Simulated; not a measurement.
# O4YGdNa2, PBE: a self-consistent calculation at fixed positions

Program: an electronic-structure code (development build), plane waves with its own PAW datasets. The cell is a crystal's, with a point defect. It was generated, and needn't be a real material.

## Input

Lengths are in Å, energies in eV and positions fractional. Keys for the starting density, mixing and convergence are left out.

```yaml
crystal:
  lattice:
    - [0.021121, 4.656037, -0.029527]
    - [4.624801, 0.021121, -0.087841]
    - [2.422089, 2.3719, -5.278168]
  atoms:
    - { symbol: O, position: [0.257397, 0.282134, 0.530959] }
    - { symbol: O, position: [0.943904, 0.501424, 0.027788] }
    - { symbol: O, position: [0.548018, 0.003973, 0.916598] }
    - { symbol: O, position: [0.84662, 0.736431, 0.458478] }
    - { symbol: "Y", position: [0.004033, 0.047223, 0.97471] }
    - { symbol: Gd, position: [0.714405, 0.265126, 0.528718] }
    - { symbol: Na, position: [0.503945, 0.499622, 0.983139] }
    - { symbol: Na, position: [0.246833, 0.746301, 0.486749] }
kpoints:
  mp_grid: { grid: [4, 4, 4], shift: [0.0, 0.0, 0.5] }
magnetization:
  spin_polarized: false
scf:
  occupations: { method: fermi_dirac, width: 0.0216 }
  lower_state_search: "off"
hamiltonian:
  pseudopotentials: { kind: paw }
  xc: pbe
basis:
  ecutwfc: 420
```

## Result

- Free energy: -18425.4951 eV per cell, -2303.1869 eV per atom (its zero depends on the PAW datasets)
- Energy extrapolated to zero smearing: -18425.4807 eV per cell
- Valence electrons: 71
- k-points at the start of the run: 32
- Spin: not polarised

Electrons near each atom are the smooth valence density's integral over a sphere (radii in Å: O 0.95, Y 1.40, Gd 1.40, Na 1.40). The spheres may overlap, only waves up to 11 Å⁻¹ are summed, and the values aren't ionic charges.

| Atom | Electrons |
|---|---|
| O 1 | 5.70 |
| O 2 | 5.64 |
| O 3 | 5.74 |
| O 4 | 5.68 |
| Y 5 | 8.94 |
| Gd 6 | 16.28 |
| Na 7 | 8.55 |
| Na 8 | 8.85 |

Long-wave Fourier components of the smooth valence density, as its integral over the cell times exp(-iG·r), in electrons:

| h k l | d, Å | Re | Im |
|---|---|---|---|
| 0 0 1 | 5.216 | -6.87 | 5.56 |
| 0 1 1 | 4.287 | 7.41 | 7.06 |
| 1 0 1 | 4.271 | -1.02 | -5.56 |
| 1 0 0 | 4.232 | -0.32 | 7.97 |
| 0 1 0 | 4.168 | -3.73 | -7.67 |
| 1 1 1 | 3.295 | -6.04 | -5.84 |
| 1 -1 0 | 3.266 | -5.86 | -4.90 |
| 1 1 2 | 2.832 | 11.8 | 0.00 |
| 0 1 2 | 2.831 | -13.9 | 1.38 |
| 1 0 2 | 2.803 | 0.49 | 1.09 |
| 1 -1 -1 | 2.791 | 13.0 | 6.83 |
| 1 0 -1 | 2.770 | -0.54 | 4.24 |
| 1 -1 1 | 2.746 | 10.2 | 4.48 |
| 1 1 0 | 2.741 | 11.0 | 3.01 |

This state isn't known to be the ground state.
